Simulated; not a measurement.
# Pr8Pt16, PBE: a self-consistent calculation at fixed positions

Program: an electronic-structure code (development build), plane waves with its own PAW datasets. The cell is disordered. It was generated, and needn't be a real material.

## Input

Lengths are in Å, energies in eV and positions fractional. Keys for the starting density, mixing and convergence are left out.

```yaml
crystal:
  lattice:
    - [8.209611, -1.840239, -0.542405]
    - [-0.011888, 6.707977, -0.190871]
    - [0.986076, -0.449888, 8.612507]
  atoms:
    - { symbol: Pr, position: [0.357774, 0.234926, 0.484284] }
    - { symbol: Pr, position: [0.959448, 0.709287, 0.942787] }
    - { symbol: Pr, position: [0.496655, 0.061827, 0.758477] }
    - { symbol: Pr, position: [0.10025, 0.868639, 0.621518] }
    - { symbol: Pr, position: [0.603703, 0.660802, 0.524193] }
    - { symbol: Pr, position: [0.2334, 0.517052, 0.769191] }
    - { symbol: Pr, position: [0.98574, 0.116431, 0.168674] }
    - { symbol: Pr, position: [0.98621, 0.688194, 0.294642] }
    - { symbol: Pt, position: [0.202703, 0.547392, 0.458885] }
    - { symbol: Pt, position: [0.018662, 0.207947, 0.488327] }
    - { symbol: Pt, position: [0.50087, 0.148143, 0.079995] }
    - { symbol: Pt, position: [0.117575, 0.136177, 0.874585] }
    - { symbol: Pt, position: [0.740872, 0.960988, 0.954951] }
    - { symbol: Pt, position: [0.74919, 0.02937, 0.402442] }
    - { symbol: Pt, position: [0.881453, 0.28817, 0.896608] }
    - { symbol: Pt, position: [0.759769, 0.366194, 0.153958] }
    - { symbol: Pt, position: [0.54162, 0.695843, 0.845867] }
    - { symbol: Pt, position: [0.707118, 0.769515, 0.182789] }
    - { symbol: Pt, position: [0.309627, 0.911626, 0.259536] }
    - { symbol: Pt, position: [0.818455, 0.029084, 0.673305] }
    - { symbol: Pt, position: [0.698181, 0.450879, 0.780425] }
    - { symbol: Pt, position: [0.226192, 0.474172, 0.185283] }
    - { symbol: Pt, position: [0.871459, 0.477689, 0.553288] }
    - { symbol: Pt, position: [0.494467, 0.506021, 0.071905] }
kpoints:
  mp_grid: { grid: [3, 3, 2], shift: [0.0, 0.5, 0.0] }
magnetization:
  spin_polarized: false
scf:
  occupations: { method: fermi_dirac }
  lower_state_search: "off"
hamiltonian:
  pseudopotentials: { kind: paw }
  xc: pbe
basis:
  ecutwfc: 420
```

## Result

- Free energy: -255841.3131 eV per cell, -10660.0547 eV per atom (its zero depends on the PAW datasets)
- Energy extrapolated to zero smearing: -255839.9837 eV per cell
- Valence electrons: 392
- k-points at the start of the run: 10
- Spin: not polarised

Electrons near each atom are the smooth valence density's integral over a sphere (radii in Å: Pr 1.40, Pt 1.40). The spheres may overlap, only waves up to 11 Å⁻¹ are summed, and the values aren't ionic charges.

| Atom | Electrons |
|---|---|
| Pr 1 | 10.70 |
| Pr 2 | 10.77 |
| Pr 3 | 10.69 |
| Pr 4 | 10.82 |
| Pr 5 | 10.63 |
| Pr 6 | 10.70 |
| Pr 7 | 10.82 |
| Pr 8 | 10.85 |
| Pt 9 | 17.47 |
| Pt 10 | 17.57 |
| Pt 11 | 17.18 |
| Pt 12 | 17.23 |
| Pt 13 | 17.76 |
| Pt 14 | 17.32 |
| Pt 15 | 17.77 |
| Pt 16 | 17.24 |
| Pt 17 | 17.67 |
| Pt 18 | 17.45 |
| Pt 19 | 16.92 |
| Pt 20 | 17.47 |
| Pt 21 | 17.57 |
| Pt 22 | 17.25 |
| Pt 23 | 17.33 |
| Pt 24 | 17.45 |

Long-wave Fourier components of the smooth valence density, as its integral over the cell times exp(-iG·r), in electrons:

| h k l | d, Å | Re | Im |
|---|---|---|---|
| 0 0 1 | 8.645 | 19.7 | -0.12 |
| 1 0 0 | 8.221 | 18.3 | 47.8 |
| 0 1 0 | 6.533 | -8.15 | -18.5 |
| 1 0 1 | 6.085 | -56.2 | 30.8 |
| 1 0 -1 | 5.837 | -13.2 | 17.6 |
| 1 -1 0 | 5.751 | 6.52 | 42.3 |
| 0 1 -1 | 5.395 | -8.64 | -8.73 |
| 0 1 1 | 5.047 | 11.4 | -2.82 |
| 1 -1 1 | 5.001 | 9.39 | 0.75 |
| 1 1 0 | 4.652 | 7.34 | -6.14 |
| 1 -1 -1 | 4.601 | 19.5 | -16.2 |
| 0 0 2 | 4.322 | 4.36 | -3.27 |
| 1 1 -1 | 4.141 | -14.9 | -20.0 |
| 2 0 0 | 4.110 | -26.6 | -4.92 |

This state isn't known to be the ground state.
